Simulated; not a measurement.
# S8Pd6, r2SCAN: a self-consistent calculation at fixed positions

Program: an electronic-structure code (development build), plane waves with its own PAW datasets. The cell is a known structure type with other elements put in, then strained and with its atoms displaced. It was generated, and needn't be a real material.

## Input

Lengths are in Å, energies in eV and positions fractional. Keys for the starting density, mixing and convergence are left out.

```yaml
crystal:
  lattice:
    - [-3.924196, 3.892936, 4.007155]
    - [3.78217, -3.83755, 3.809744]
    - [3.979053, 3.892407, -3.95177]
  atoms:
    - { symbol: S, position: [0.170687, 0.173325, 0.174319] }
    - { symbol: S, position: [0.823574, 0.494572, 0.997545] }
    - { symbol: S, position: [0.497336, 0.99896, 0.333179] }
    - { symbol: S, position: [0.995763, 0.828695, 0.493007] }
    - { symbol: S, position: [0.330384, 0.487546, 0.989449] }
    - { symbol: S, position: [0.648811, 0.650063, 0.657013] }
    - { symbol: S, position: [0.997331, 0.340103, 0.503606] }
    - { symbol: S, position: [0.501987, 0.988239, 0.824812] }
    - { symbol: Pd, position: [0.245679, 0.617194, 0.367574] }
    - { symbol: Pd, position: [0.368246, 0.248594, 0.614246] }
    - { symbol: Pd, position: [0.748423, 0.876052, 0.123077] }
    - { symbol: Pd, position: [0.120599, 0.753838, 0.86478] }
    - { symbol: Pd, position: [0.637609, 0.390482, 0.249916] }
    - { symbol: Pd, position: [0.879027, 0.131183, 0.750062] }
kpoints:
  mp_grid: { grid: [3, 4, 3], shift: [0.0, 0.0, 0.0] }
magnetization:
  spin_polarized: false
scf:
  occupations: { method: gaussian, width: 0.056 }
  lower_state_search: "off"
hamiltonian:
  pseudopotentials: { kind: paw }
  xc: r2scan
basis:
  ecutwfc: 500
```

## Result

- Free energy: -49157.6525 eV per cell, -3511.2609 eV per atom (its zero depends on the PAW datasets)
- Energy extrapolated to zero smearing: -49157.6443 eV per cell
- Valence electrons: 156
- k-points at the start of the run: 19
- Spin: not polarised

Electrons near each atom are the smooth valence density's integral over a sphere (radii in Å: S 1.32, Pd 1.40). The spheres may overlap, only waves up to 11 Å⁻¹ are summed, and the values aren't ionic charges.

| Atom | Electrons |
|---|---|
| S 1 | 5.17 |
| S 2 | 5.16 |
| S 3 | 5.13 |
| S 4 | 5.18 |
| S 5 | 5.15 |
| S 6 | 5.16 |
| S 7 | 5.17 |
| S 8 | 5.14 |
| Pd 9 | 17.11 |
| Pd 10 | 17.12 |
| Pd 11 | 17.08 |
| Pd 12 | 17.06 |
| Pd 13 | 17.11 |
| Pd 14 | 17.08 |

Long-wave Fourier components of the smooth valence density, as its integral over the cell times exp(-iG·r), in electrons:

| h k l | d, Å | Re | Im |
|---|---|---|---|
| 1 0 -1 | 5.608 | -1.12 | 1.09 |
| 1 0 0 | 5.555 | 1.53 | 0.34 |
| 0 0 1 | 5.535 | -1.43 | -0.31 |
| 0 1 -1 | 5.474 | 0.45 | -0.86 |
| 1 -1 0 | 5.455 | 1.19 | 0.35 |
| 0 1 0 | 5.406 | -2.23 | -0.25 |
| 1 1 -1 | 3.906 | 1.27 | -1.98 |
| 1 -1 1 | 3.892 | -0.14 | 0.14 |
| 1 -1 -1 | 3.878 | -0.08 | 1.53 |
| 2 0 -1 | 3.231 | 15.2 | -32.8 |
| 1 0 -2 | 3.220 | -18.9 | -28.8 |
| 1 1 -2 | 3.215 | -17.5 | -26.8 |
| 2 -1 -1 | 3.204 | -15.8 | 30.5 |
| 0 1 -2 | 3.197 | 17.4 | 25.7 |

This state isn't known to be the ground state.
